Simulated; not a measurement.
# K2Se8Gd2, PBE: a self-consistent calculation at fixed positions

Program: an electronic-structure code (development build), plane waves with its own PAW datasets. The cell is a known structure type with other elements put in, then strained and with its atoms displaced. It was generated, and needn't be a real material.

## Input

Lengths are in Å, energies in eV and positions fractional. Keys for the starting density, mixing and convergence are left out.

```yaml
crystal:
  lattice:
    - [6.594595, -0.031388, 0.140313]
    - [-0.031388, 6.513298, -0.070327]
    - [0.177889, -0.089161, 8.402084]
  atoms:
    - { symbol: K, position: [0.249572, 0.249355, 0.006106] }
    - { symbol: K, position: [0.747333, 0.749641, 0.000776] }
    - { symbol: Se, position: [0.604508, 0.107796, 0.283001] }
    - { symbol: Se, position: [0.394621, 0.618625, 0.285979] }
    - { symbol: Se, position: [0.891538, 0.402545, 0.294916] }
    - { symbol: Se, position: [0.110191, 0.886617, 0.291585] }
    - { symbol: Se, position: [0.607666, 0.38993, 0.716026] }
    - { symbol: Se, position: [0.391905, 0.905394, 0.709459] }
    - { symbol: Se, position: [0.893448, 0.110657, 0.715174] }
    - { symbol: Se, position: [0.120995, 0.603046, 0.719473] }
    - { symbol: Gd, position: [0.255668, 0.247314, 0.497103] }
    - { symbol: Gd, position: [0.749148, 0.749307, 0.502572] }
kpoints:
  mp_grid: { grid: [3, 3, 2], shift: [0.5, 0.5, 0.0] }
magnetization:
  spin_polarized: false
scf:
  occupations: { method: fermi_dirac }
  lower_state_search: "off"
hamiltonian:
  pseudopotentials: { kind: paw }
  xc: pbe
basis:
  ecutwfc: 420
```

## Result

- Free energy: -65491.2173 eV per cell, -5457.6014 eV per atom (its zero depends on the PAW datasets)
- Energy extrapolated to zero smearing: -65490.3339 eV per cell
- Valence electrons: 182
- k-points at the start of the run: 10
- Spin: not polarised

Electrons near each atom are the smooth valence density's integral over a sphere (radii in Å: K 1.40, Se 1.40, Gd 1.40). The spheres may overlap, only waves up to 11 Å⁻¹ are summed, and the values aren't ionic charges.

| Atom | Electrons |
|---|---|
| K 1 | 7.82 |
| K 2 | 7.82 |
| Se 3 | 14.84 |
| Se 4 | 14.86 |
| Se 5 | 14.83 |
| Se 6 | 14.88 |
| Se 7 | 14.84 |
| Se 8 | 14.85 |
| Se 9 | 14.85 |
| Se 10 | 14.82 |
| Gd 11 | 15.73 |
| Gd 12 | 15.72 |

Long-wave Fourier components of the smooth valence density, as its integral over the cell times exp(-iG·r), in electrons:

| h k l | d, Å | Re | Im |
|---|---|---|---|
| 0 0 1 | 8.395 | -44.5 | -0.03 |
| 1 0 0 | 6.590 | -1.97 | -1.21 |
| 0 1 0 | 6.512 | 0.36 | 0.21 |
| 1 0 1 | 5.293 | 0.21 | 0.56 |
| 0 1 -1 | 5.199 | -3.12 | -0.51 |
| 0 1 1 | 5.094 | 2.10 | 0.14 |
| 1 0 -1 | 5.080 | 0.14 | 0.09 |
| 1 -1 0 | 4.653 | -2.55 | -1.46 |
| 1 1 0 | 4.612 | -0.43 | -0.48 |
| 0 0 2 | 4.197 | -53.0 | 1.75 |
| 1 -1 1 | 4.149 | -5.04 | 2.11 |
| 1 1 1 | 4.067 | 3.77 | 2.63 |
| 1 1 -1 | 4.017 | 5.44 | 0.35 |
| 1 -1 -1 | 3.994 | -2.23 | 0.75 |

This state isn't known to be the ground state.
